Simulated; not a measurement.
# Cu2HgSnS4, a composed functional: a self-consistent calculation at fixed positions

Program: an electronic-structure code (development build), plane waves with its own PAW datasets. The cell is a known structure type with other elements put in, at an estimated volume. It was generated, and needn't be a real material.

## Input

Lengths are in Å, energies in eV and positions fractional. Keys for the starting density, mixing and convergence are left out.

```yaml
crystal:
  lattice:
    - [0.0, 5.550858, 0.0]
    - [5.550858, 0.0, 0.0]
    - [2.775429, 2.775429, -5.541257]
  atoms:
    - { symbol: Cu, position: [0.0, 0.0, 0.0] }
    - { symbol: Cu, position: [0.75, 0.25, 0.5] }
    - { symbol: Hg, position: [0.25, 0.75, 0.5] }
    - { symbol: Sn, position: [0.5, 0.5, 0.0] }
    - { symbol: S, position: [0.37161, 0.88441, 0.74358] }
    - { symbol: S, position: [0.11559, 0.11519, 0.25642] }
    - { symbol: S, position: [0.88481, 0.37201, 0.74358] }
    - { symbol: S, position: [0.62799, 0.62839, 0.25642] }
kpoints:
  mp_grid: { grid: [2, 2, 2], shift: [0, 0, 0] }
magnetization:
  spin_polarized: false
scf:
  occupations: { method: methfessel_paxton, width: 0.0207 }
hamiltonian:
  pseudopotentials: { kind: paw }
  xc:
    exchange: pbe
    correlation: pbe
    exx: [{ coeff: 0.334, omega: 0.941 }, { coeff: 0.072 }]
basis:
  ecutwfc: 420
```

## Result

The hybrid ran on the mesh above. Its free energy and density were then corrected to a 4×4×3 mesh, by adding the change that a PBE run showed between the two meshes.

- Free energy: -36706.0952 eV per cell, -4588.2619 eV per atom (its zero depends on the PAW datasets)
- Valence electrons: 96
- k-points at the start of the run: 4
- Spin: not polarised

Electrons near each atom are the smooth valence density's integral over a sphere (radii in Å: Cu 1.40, Hg 1.40, Sn 1.40, S 1.32). The spheres may overlap, only waves up to 11 Å⁻¹ are summed, and the values aren't ionic charges.

| Atom | Electrons |
|---|---|
| Cu 1 | 18.56 |
| Cu 2 | 18.56 |
| Hg 3 | 18.91 |
| Sn 4 | 12.24 |
| S 5 | 5.46 |
| S 6 | 5.46 |
| S 7 | 5.46 |
| S 8 | 5.46 |

Long-wave Fourier components of the smooth valence density, as its integral over the cell times exp(-iG·r), in electrons:

| h k l | d, Å | Re | Im |
|---|---|---|---|
| 0 0 1 | 5.541 | -6.41 | 0.00 |
| 0 1 0 | 4.963 | 6.63 | -0.57 |
| 1 0 0 | 4.963 | 6.63 | 0.57 |
| 0 1 1 | 4.963 | 6.63 | 0.57 |
| 1 0 1 | 4.963 | 6.63 | -0.57 |
| 1 1 1 | 3.925 | -5.23 | 0.00 |
| 1 -1 0 | 3.925 | -5.23 | 0.00 |
| 1 1 0 | 3.203 | 51.8 | -11.7 |
| 1 -1 1 | 3.203 | 51.8 | -11.7 |
| 1 -1 -1 | 3.203 | 51.8 | 11.7 |
| 1 1 2 | 3.203 | 51.8 | 11.7 |
| 0 1 -1 | 3.075 | 6.35 | 2.11 |
| 1 0 -1 | 3.075 | 6.35 | -2.11 |
| 0 1 2 | 3.075 | 6.35 | -2.11 |

This state isn't known to be the ground state.
